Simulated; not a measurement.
# Pt5Zn, PBE: a self-consistent calculation at fixed positions

Program: an electronic-structure code (development build), plane waves with its own PAW datasets. The cell is a known structure type with other elements put in, then strained and with its atoms displaced. It was generated, and needn't be a real material.

## Input

Lengths are in Å, energies in eV and positions fractional. Keys for the starting density, mixing and convergence are left out.

```yaml
crystal:
  lattice:
    - [5.179462, 2.1e-05, -3.0e-05]
    - [-2.589712, 4.485607, 2.6e-05]
    - [-2.5e-05, 1.0e-05, 4.242246]
  atoms:
    - { symbol: Pt, position: [0.528654, 0.01101, 0.442948] }
    - { symbol: Pt, position: [0.522882, 0.503846, 0.481172] }
    - { symbol: Pt, position: [0.022265, 0.574095, 0.500342] }
    - { symbol: Zn, position: [0.003129, 0.998237, 0.910494] }
    - { symbol: Pt, position: [0.329395, 0.644638, 0.974676] }
    - { symbol: Pt, position: [0.599558, 0.3071, 0.013758] }
kpoints:
  mp_grid: { grid: [4, 4, 4], shift: [0.0, 0.0, 0.0] }
magnetization:
  spin_polarized: false
scf:
  occupations: { method: fermi_dirac, width: 0.0411 }
  lower_state_search: "off"
hamiltonian:
  pseudopotentials: { kind: paw }
  xc: pbe
basis:
  ecutwfc: 420
```

## Result

- Free energy: -65931.3564 eV per cell, -10988.5594 eV per atom (its zero depends on the PAW datasets)
- Energy extrapolated to zero smearing: -65931.3376 eV per cell
- Valence electrons: 102
- k-points at the start of the run: 36
- Spin: not polarised

Electrons near each atom are the smooth valence density's integral over a sphere (radii in Å: Pt 1.40, Zn 1.40). The spheres may overlap, only waves up to 11 Å⁻¹ are summed, and the values aren't ionic charges.

| Atom | Electrons |
|---|---|
| Pt 1 | 17.48 |
| Pt 2 | 17.56 |
| Pt 3 | 17.31 |
| Zn 4 | 10.91 |
| Pt 5 | 17.24 |
| Pt 6 | 17.46 |

Long-wave Fourier components of the smooth valence density, as its integral over the cell times exp(-iG·r), in electrons:

| h k l | d, Å | Re | Im |
|---|---|---|---|
| 0 1 0 | 4.486 | -16.4 | 3.73 |
| 1 0 0 | 4.486 | -22.2 | -1.77 |
| 1 -1 0 | 4.486 | -12.8 | -5.63 |
| 0 0 1 | 4.242 | -4.74 | -0.23 |
| 0 1 1 | 3.082 | 4.48 | -4.97 |
| 1 0 -1 | 3.082 | -0.03 | -14.8 |
| 1 -1 -1 | 3.082 | 11.9 | -3.74 |
| 0 1 -1 | 3.082 | 9.69 | -7.35 |
| 1 0 1 | 3.082 | 6.17 | 4.43 |
| 1 -1 1 | 3.082 | 7.65 | 9.52 |
| 1 1 0 | 2.590 | 16.9 | 12.6 |
| 1 -2 0 | 2.590 | 13.8 | 6.04 |
| 2 -1 0 | 2.590 | 14.8 | 2.70 |
| 0 2 0 | 2.243 | 19.1 | -9.76 |

This state isn't known to be the ground state.
